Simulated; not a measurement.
# CeMg, a composed functional: a self-consistent calculation at fixed positions

Program: an electronic-structure code (development build), plane waves with its own PAW datasets. The cell is a known structure type with other elements put in, then strained and with its atoms displaced. It was generated, and needn't be a real material.

## Input

Lengths are in Å, energies in eV and positions fractional. Keys for the starting density, mixing and convergence are left out.

```yaml
crystal:
  lattice:
    - [3.991129, -0.00845, -0.002215]
    - [-0.00845, 3.978967, 0.017096]
    - [-0.002215, 0.017096, 3.944282]
  atoms:
    - { symbol: Ce, position: [0.887228, 0.925076, 0.080603] }
    - { symbol: Mg, position: [0.506173, 0.484224, 0.578978] }
kpoints:
  mp_grid: { grid: [3, 3, 3], shift: [0, 0, 0] }
magnetization:
  spin_polarized: false
scf:
  occupations: { method: fermi_dirac, width: 0.0568 }
hamiltonian:
  pseudopotentials: { kind: paw }
  xc: { exchange: pbesol, correlation: pbesol, exx: { coeff: 0.176 } }
basis:
  ecutwfc: 420
```

## Result

The hybrid ran on the mesh above. Its free energy and density were then corrected to a 5×5×5 mesh, by adding the change that a PBEsol run showed between the two meshes.

- Free energy: -8417.6044 eV per cell, -4208.8022 eV per atom (its zero depends on the PAW datasets)
- Valence electrons: 22
- k-points at the start of the run: 14
- Spin: not polarised

Electrons near each atom are the smooth valence density's integral over a sphere (radii in Å: Ce 1.40, Mg 1.40). The spheres may overlap, only waves up to 11 Å⁻¹ are summed, and the values aren't ionic charges.

| Atom | Electrons |
|---|---|
| Ce 1 | 9.23 |
| Mg 2 | 8.93 |

Long-wave Fourier components of the smooth valence density, as its integral over the cell times exp(-iG·r), in electrons:

| h k l | d, Å | Re | Im |
|---|---|---|---|
| 1 0 0 | 3.991 | -3.03 | 4.70 |
| 0 1 0 | 3.979 | -2.09 | 2.24 |
| 0 0 1 | 3.944 | -1.29 | 0.62 |
| 1 -1 0 | 2.824 | 10.7 | 0.01 |
| 0 1 1 | 2.813 | 10.3 | -2.80 |
| 1 1 0 | 2.812 | 8.30 | 4.04 |
| 1 0 -1 | 2.807 | 7.49 | 6.70 |
| 1 0 1 | 2.804 | 9.71 | -2.68 |
| 0 1 -1 | 2.789 | 7.82 | 7.04 |
| 1 -1 -1 | 2.304 | -3.87 | -0.44 |
| 1 1 1 | 2.295 | -3.55 | 4.17 |
| 1 -1 1 | 2.288 | -2.53 | 2.95 |
| 1 1 -1 | 2.284 | -5.46 | -0.73 |
| 2 0 0 | 1.996 | 5.85 | 1.08 |

A later search on this cell and these settings reached a lower state, so the state above isn't the ground state.
